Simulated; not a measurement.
# Ir4Ho2, PBE: a self-consistent calculation at fixed positions

Program: an electronic-structure code (development build), plane waves with its own PAW datasets. The cell is strained, with displaced atoms. It was generated, and needn't be a real material.

## Input

Lengths are in Å, energies in eV and positions fractional. Keys for the starting density, mixing and convergence are left out.

```yaml
crystal:
  lattice:
    - [-0.066842, 3.92229, 3.908643]
    - [3.792148, 0.018344, 3.823457]
    - [3.824922, 3.869877, -0.014429]
  atoms:
    - { symbol: Ir, position: [0.618824, 0.639871, 0.617567] }
    - { symbol: Ir, position: [0.114379, 0.645723, 0.620856] }
    - { symbol: Ir, position: [0.604336, 0.626164, 0.134712] }
    - { symbol: Ir, position: [0.637, 0.114994, 0.636653] }
    - { symbol: Ho, position: [0.011136, 0.007014, 0.996168] }
    - { symbol: Ho, position: [0.245272, 0.248973, 0.257622] }
kpoints:
  mp_grid: { grid: [4, 4, 4], shift: [0.0, 0.5, 0.5] }
magnetization:
  spin_polarized: false
scf:
  occupations: { method: fermi_dirac }
  lower_state_search: "off"
hamiltonian:
  pseudopotentials: { kind: paw }
  xc: pbe
basis:
  ecutwfc: 420
```

## Result

- Free energy: -70379.0897 eV per cell, -11729.8483 eV per atom (its zero depends on the PAW datasets)
- Energy extrapolated to zero smearing: -70378.3567 eV per cell
- Valence electrons: 110
- k-points at the start of the run: 32
- Spin: not polarised

Electrons near each atom are the smooth valence density's integral over a sphere (radii in Å: Ir 1.40, Ho 1.40). The spheres may overlap, only waves up to 11 Å⁻¹ are summed, and the values aren't ionic charges.

| Atom | Electrons |
|---|---|
| Ir 1 | 15.95 |
| Ir 2 | 15.95 |
| Ir 3 | 15.95 |
| Ir 4 | 15.98 |
| Ho 5 | 18.96 |
| Ho 6 | 18.96 |

Long-wave Fourier components of the smooth valence density, as its integral over the cell times exp(-iG·r), in electrons:

| h k l | d, Å | Re | Im |
|---|---|---|---|
| 1 0 0 | 4.544 | -1.65 | 0.43 |
| 0 0 1 | 4.463 | -3.25 | 1.74 |
| 1 1 1 | 4.440 | -2.20 | -2.83 |
| 0 1 0 | 4.413 | 1.04 | 3.77 |
| 1 0 1 | 3.886 | -2.76 | -0.32 |
| 1 1 0 | 3.872 | 1.67 | -2.28 |
| 0 1 1 | 3.841 | -0.87 | 0.38 |
| 2 1 1 | 2.768 | 25.0 | -2.10 |
| 1 0 -1 | 2.763 | 25.5 | -2.42 |
| 1 -1 0 | 2.744 | 25.3 | 1.86 |
| 1 1 2 | 2.720 | 24.9 | -3.45 |
| 0 1 -1 | 2.719 | 24.9 | -4.52 |
| 1 2 1 | 2.692 | 24.7 | -1.64 |
| 2 1 0 | 2.364 | 19.0 | 21.3 |

This state isn't known to be the ground state.
